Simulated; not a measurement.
# HgY, a composed functional: a self-consistent calculation at fixed positions

Program: an electronic-structure code (development build), plane waves with its own PAW datasets. The system is an isolated atom, molecule or cluster in a periodic box.

## Input

Lengths are in Å, energies in eV and positions fractional. Keys for the starting density, mixing and convergence are left out.

```yaml
crystal:
  lattice:
    - [11.116485, 0.0, 0.0]
    - [0.0, 11.910408, 0.0]
    - [0.0, 0.0, 13.458947]
  atoms:
    - { symbol: Hg, position: [0.918626, 0.510174, 0.851557] }
    - { symbol: "Y", position: [0.122713, 0.566446, 0.01356] }
kpoints:
  mp_grid: { grid: [1, 1, 1], shift: [0.0, 0.0, 0.0] }
magnetization:
  spin_polarized: false
scf:
  occupations: { method: fermi_dirac }
  lower_state_search: "off"
hamiltonian:
  pseudopotentials: { kind: paw }
  xc:
    exchange: { pbe: { weight: 1.0, kappa: 0.903, mu: 0.1337 } }
    correlation: pbesol
basis:
  ecutwfc: 420
```

## Result

- Free energy: -17484.7197 eV per cell, -8742.3598 eV per atom (its zero depends on the PAW datasets)
- Energy extrapolated to zero smearing: -17484.5710 eV per cell
- Valence electrons: 31
- k-points at the start of the run: 1
- Spin: not polarised

Electrons near each atom are the smooth valence density's integral over a sphere (radii in Å: Hg 1.40, Y 1.40). The spheres may overlap, only waves up to 11 Å⁻¹ are summed, and the values aren't ionic charges.

| Atom | Electrons |
|---|---|
| Hg 1 | 18.50 |
| Y 2 | 8.66 |

Long-wave Fourier components of the smooth valence density, as its integral over the cell times exp(-iG·r), in electrons:

| h k l | d, Å | Re | Im |
|---|---|---|---|
| 0 0 1 | 13.459 | 22.0 | 14.8 |
| 0 1 0 | 11.910 | -28.7 | 5.39 |
| 1 0 0 | 11.117 | 24.1 | 2.36 |
| 0 1 1 | 8.919 | -20.7 | -9.71 |
| 0 1 -1 | 8.919 | -19.4 | 19.0 |
| 1 0 1 | 8.571 | 8.69 | 11.3 |
| 1 0 -1 | 8.571 | 24.6 | -13.8 |
| 1 1 0 | 8.127 | -20.4 | 0.76 |
| 1 -1 0 | 8.127 | -24.6 | -6.85 |
| 1 1 1 | 6.957 | -6.12 | -9.17 |
| 1 1 -1 | 6.957 | -20.2 | 16.6 |
| 1 -1 1 | 6.957 | -9.36 | -14.3 |
| 1 -1 -1 | 6.957 | -25.8 | 8.76 |
| 0 0 2 | 6.729 | 3.60 | 15.8 |

This state isn't known to be the ground state.
